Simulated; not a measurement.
# EuAu2, PBE with spin-orbit coupling: a self-consistent calculation at fixed positions

Program: an electronic-structure code (development build), plane waves with its own PAW datasets. The cell is a known structure type with other elements put in, at an estimated volume. It was generated, and needn't be a real material.

## Input

Lengths are in Å, energies in eV and positions fractional. Keys for the starting density, mixing and convergence are left out.

```yaml
crystal:
  lattice:
    - [0.0, 3.85341955, 0.0]
    - [3.85341955, 0.0, 0.0]
    - [1.92670927, 1.92670927, -4.7191113]
  atoms:
    - { symbol: Eu, position: [0.0, 0.0, 0.0], spin: 7, spin_axis: [-0.84844, -0.25966, 0.46121] }
    - { symbol: Au, position: [0.325, 0.325, 0.35] }
    - { symbol: Au, position: [0.675, 0.675, 0.65] }
kpoints:
  mp_grid: { grid: [5, 5, 4], shift: [0.5, 0.5, 0.0] }
magnetization:
  noncollinear: true
  spin_orbit: true
scf:
  occupations: { method: fermi_dirac }
hamiltonian:
  pseudopotentials: { kind: paw_fr }
  xc: pbe
basis:
  ecutwfc: 420
```

## Result

- Free energy: -35151.4570 eV per cell, -11717.1523 eV per atom (its zero depends on the PAW datasets)
- Energy extrapolated to zero smearing: -35151.3946 eV per cell
- Valence electrons: 55
- k-points at the start of the run: 51
- Spin: spinor wavefunctions
- Total spin moment of the cell: about (-4.6, -5.0, 0.0) μB

Electrons near each atom are the smooth valence density's integral over a sphere (radii in Å: Eu 1.40, Au 1.40). The spheres may overlap, only waves up to 11 Å⁻¹ are summed, and the values aren't ionic charges. The spin moments are the program's own, under a smooth weight round each atom that overlaps its neighbours', so an atom can show some of a neighbour's spin and they needn't add up to the total.

| Atom | Electrons | Spin moment (x, y, z), μB |
|---|---|---|
| Eu 1 | 14.78 | -4.22, -4.61, -0.02 |
| Au 2 | 17.78 | 0.00, 0.00, 0.00 |
| Au 3 | 17.78 | 0.00, 0.00, 0.00 |

Long-wave Fourier components of the smooth valence density, as the integral over the cell of the density times exp(-iG·r), in electrons:

| h k l | d, Å | Re | Im |
|---|---|---|---|
| 0 0 1 | 4.719 | -5.17 | 0.00 |
| 0 1 0 | 3.567 | -1.10 | 0.00 |
| 1 0 0 | 3.567 | -1.10 | 0.00 |
| 0 1 1 | 3.567 | -1.10 | 0.00 |
| 1 0 1 | 3.567 | -1.10 | 0.00 |
| 1 -1 0 | 2.725 | 30.2 | 0.00 |
| 1 1 1 | 2.725 | 30.2 | 0.00 |
| 0 1 -1 | 2.437 | 26.3 | 0.00 |
| 1 0 -1 | 2.437 | 26.3 | 0.00 |
| 0 1 2 | 2.437 | 26.3 | 0.00 |
| 1 0 2 | 2.437 | 26.3 | 0.00 |
| 1 1 0 | 2.360 | -2.95 | 0.00 |
| 1 -1 1 | 2.360 | -2.95 | 0.00 |
| 1 -1 -1 | 2.360 | -2.95 | 0.00 |

This state isn't known to be the ground state.
